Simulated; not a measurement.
# Ni2SmP2, r2SCAN: a self-consistent calculation at fixed positions

Program: an electronic-structure code (development build), plane waves with its own PAW datasets. The cell matches entry 1538582 of the Crystallography Open Database, at 1.030 times its volume per atom.

## Input

Lengths are in Å, energies in eV and positions fractional. Keys for the starting density, mixing and convergence are left out.

```yaml
crystal:
  lattice:
    - [0.0, 3.957893, 0.0]
    - [3.957893, 0.0, 0.0]
    - [1.978946, 1.978946, -4.748158]
  atoms:
    - { symbol: Ni, position: [0.75, 0.25, 0.5] }
    - { symbol: Ni, position: [0.25, 0.75, 0.5] }
    - { symbol: Sm, position: [0.0, 0.0, 0.0] }
    - { symbol: P, position: [0.375, 0.375, 0.25] }
    - { symbol: P, position: [0.625, 0.625, 0.75] }
kpoints:
  mp_grid: { grid: [5, 5, 4], shift: [0.0, 0.0, 0.5] }
magnetization:
  spin_polarized: false
scf:
  occupations: { method: fermi_dirac }
  lower_state_search: standard
hamiltonian:
  pseudopotentials: { kind: paw }
  xc: r2scan
basis:
  ecutwfc: 500
```

## Result

- Free energy: -21467.3186 eV per cell, -4293.4637 eV per atom (its zero depends on the PAW datasets)
- Energy extrapolated to zero smearing: -21467.2197 eV per cell
- Valence electrons: 62
- k-points at the start of the run: 50 (the crystal's symmetry wasn't imposed)
- Spin: not polarised

Electrons near each atom are the smooth valence density's integral over a sphere (radii in Å: Ni 1.38, Sm 1.40, P 1.39). The spheres may overlap, only waves up to 11 Å⁻¹ are summed, and the values aren't ionic charges.

| Atom | Electrons |
|---|---|
| Ni 1 | 18.03 |
| Ni 2 | 18.03 |
| Sm 3 | 13.78 |
| P 4 | 4.91 |
| P 5 | 4.91 |

Long-wave Fourier components of the smooth valence density, as its integral over the cell times exp(-iG·r), in electrons:

| h k l | d, Å | Re | Im |
|---|---|---|---|
| 0 0 1 | 4.748 | -19.9 | 0.00 |
| 0 1 0 | 3.653 | 6.73 | 0.00 |
| 1 0 0 | 3.653 | 6.72 | 0.00 |
| 0 1 1 | 3.653 | 6.72 | 0.00 |
| 1 0 1 | 3.653 | 6.72 | 0.00 |
| 1 -1 0 | 2.799 | -15.4 | 0.00 |
| 1 1 1 | 2.799 | -15.4 | 0.00 |
| 0 1 -1 | 2.472 | 8.43 | 0.00 |
| 1 0 -1 | 2.472 | 8.44 | 0.00 |
| 0 1 2 | 2.472 | 8.43 | 0.00 |
| 1 0 2 | 2.472 | 8.44 | 0.00 |
| 1 1 0 | 2.411 | 30.9 | 0.00 |
| 1 -1 1 | 2.411 | 30.9 | 0.00 |
| 1 -1 -1 | 2.411 | 30.9 | 0.00 |

This state isn't known to be the ground state.
